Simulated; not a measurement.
# Pd2Cd6, r2SCAN: a self-consistent calculation at fixed positions

Program: an electronic-structure code (development build), plane waves with its own PAW datasets. The cell is a known structure type with other elements put in, at an estimated volume. It was generated, and needn't be a real material.

## Input

Lengths are in Å, energies in eV and positions fractional. Keys for the starting density, mixing and convergence are left out.

```yaml
crystal:
  lattice:
    - [5.890683, 0.0, 0.0]
    - [0.0, 5.890683, 0.0]
    - [0.0, 0.0, 5.890683]
  atoms:
    - { symbol: Pd, position: [0.0, 0.0, 0.0] }
    - { symbol: Pd, position: [0.5, 0.5, 0.5] }
    - { symbol: Cd, position: [0.25, 0.0, 0.5] }
    - { symbol: Cd, position: [0.5, 0.75, 0.0] }
    - { symbol: Cd, position: [0.75, 0.0, 0.5] }
    - { symbol: Cd, position: [0.5, 0.25, 0.0] }
    - { symbol: Cd, position: [0.0, 0.5, 0.75] }
    - { symbol: Cd, position: [0.0, 0.5, 0.25] }
kpoints:
  mp_grid: { grid: [3, 3, 3], shift: [0.0, 0.0, 0.0] }
magnetization:
  spin_polarized: false
scf:
  occupations: { method: fermi_dirac }
  lower_state_search: "off"
hamiltonian:
  pseudopotentials: { kind: paw }
  xc: r2scan
basis:
  ecutwfc: 500
```

## Result

- Free energy: -63579.2729 eV per cell, -7947.4091 eV per atom (its zero depends on the PAW datasets)
- Energy extrapolated to zero smearing: -63579.2054 eV per cell
- Valence electrons: 156
- k-points at the start of the run: 4
- Spin: not polarised

Electrons near each atom are the smooth valence density's integral over a sphere (radii in Å: Pd 1.40, Cd 1.40). The spheres may overlap, only waves up to 11 Å⁻¹ are summed, and the values aren't ionic charges.

| Atom | Electrons |
|---|---|
| Pd 1 | 17.01 |
| Pd 2 | 17.01 |
| Cd 3 | 18.58 |
| Cd 4 | 18.58 |
| Cd 5 | 18.58 |
| Cd 6 | 18.58 |
| Cd 7 | 18.58 |
| Cd 8 | 18.58 |

Long-wave Fourier components of the smooth valence density, as its integral over the cell times exp(-iG·r), in electrons:

| h k l | d, Å | Re | Im |
|---|---|---|---|
| 0 1 1 | 4.165 | -3.38 | 0.00 |
| 0 1 -1 | 4.165 | -3.38 | 0.00 |
| 1 0 1 | 4.165 | -3.38 | 0.00 |
| 1 0 -1 | 4.165 | -3.38 | 0.00 |
| 1 1 0 | 4.165 | -3.38 | 0.00 |
| 1 -1 0 | 4.165 | -3.38 | 0.00 |
| 0 0 2 | 2.945 | 49.6 | 0.00 |
| 0 2 0 | 2.945 | 49.6 | 0.00 |
| 2 0 0 | 2.945 | 49.6 | 0.00 |
| 0 1 2 | 2.634 | 48.8 | 0.00 |
| 0 1 -2 | 2.634 | 48.8 | 0.00 |
| 0 2 1 | 2.634 | -48.8 | 0.00 |
| 0 2 -1 | 2.634 | -48.8 | 0.00 |
| 1 0 2 | 2.634 | -48.8 | 0.00 |

This state isn't known to be the ground state.
